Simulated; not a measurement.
# O2LuB2, BLYP: a self-consistent calculation at fixed positions

Program: an electronic-structure code (development build), plane waves with its own PAW datasets. The cell is a known structure type with other elements put in, at an estimated volume. It was generated, and needn't be a real material.

## Input

Lengths are in Å, energies in eV and positions fractional. Keys for the starting density, mixing and convergence are left out.

```yaml
crystal:
  lattice:
    - [0.0, 3.307022, 0.0]
    - [3.307022, 0.0, 0.0]
    - [1.653511, 1.653511, -4.3892]
  atoms:
    - { symbol: O, position: [0.75, 0.25, 0.5] }
    - { symbol: O, position: [0.25, 0.75, 0.5] }
    - { symbol: Lu, position: [0.0, 0.0, 0.0] }
    - { symbol: B, position: [0.375, 0.375, 0.25] }
    - { symbol: B, position: [0.625, 0.625, 0.75] }
kpoints:
  mp_grid: { grid: [6, 6, 4], shift: [0.0, 0.0, 0.5] }
magnetization:
  spin_polarized: false
scf:
  occupations: { method: fermi_dirac, width: 0.0501 }
  lower_state_search: "off"
hamiltonian:
  pseudopotentials: { kind: paw }
  xc: blyp
basis:
  ecutwfc: 420
```

## Result

- Free energy: -16200.7779 eV per cell, -3240.1556 eV per atom (its zero depends on the PAW datasets)
- Energy extrapolated to zero smearing: -16200.7653 eV per cell
- Valence electrons: 43
- k-points at the start of the run: 42
- Spin: not polarised

Electrons near each atom are the smooth valence density's integral over a sphere (radii in Å: O 0.95, Lu 1.40, B 1.15). The spheres may overlap, only waves up to 11 Å⁻¹ are summed, and the values aren't ionic charges.

| Atom | Electrons |
|---|---|
| O 1 | 5.60 |
| O 2 | 5.60 |
| Lu 3 | 23.15 |
| B 4 | 2.58 |
| B 5 | 2.58 |

Long-wave Fourier components of the smooth valence density, as its integral over the cell times exp(-iG·r), in electrons:

| h k l | d, Å | Re | Im |
|---|---|---|---|
| 0 0 1 | 4.389 | 10.3 | 0.00 |
| 0 1 0 | 3.095 | 15.5 | 0.00 |
| 0 1 1 | 3.095 | 15.5 | 0.00 |
| 1 0 0 | 3.095 | 15.5 | 0.00 |
| 1 0 1 | 3.095 | 15.5 | 0.00 |
| 1 1 1 | 2.338 | 8.63 | 0.00 |
| 1 -1 0 | 2.338 | 8.63 | 0.00 |
| 0 0 2 | 2.195 | 19.5 | 0.00 |
| 0 1 2 | 2.191 | 14.4 | 0.00 |
| 0 1 -1 | 2.191 | 14.4 | 0.00 |
| 1 0 2 | 2.191 | 14.4 | 0.00 |
| 1 0 -1 | 2.191 | 14.4 | 0.00 |
| 1 1 0 | 2.064 | 19.4 | 0.00 |
| 1 1 2 | 2.064 | 19.4 | 0.00 |

This state isn't known to be the ground state.
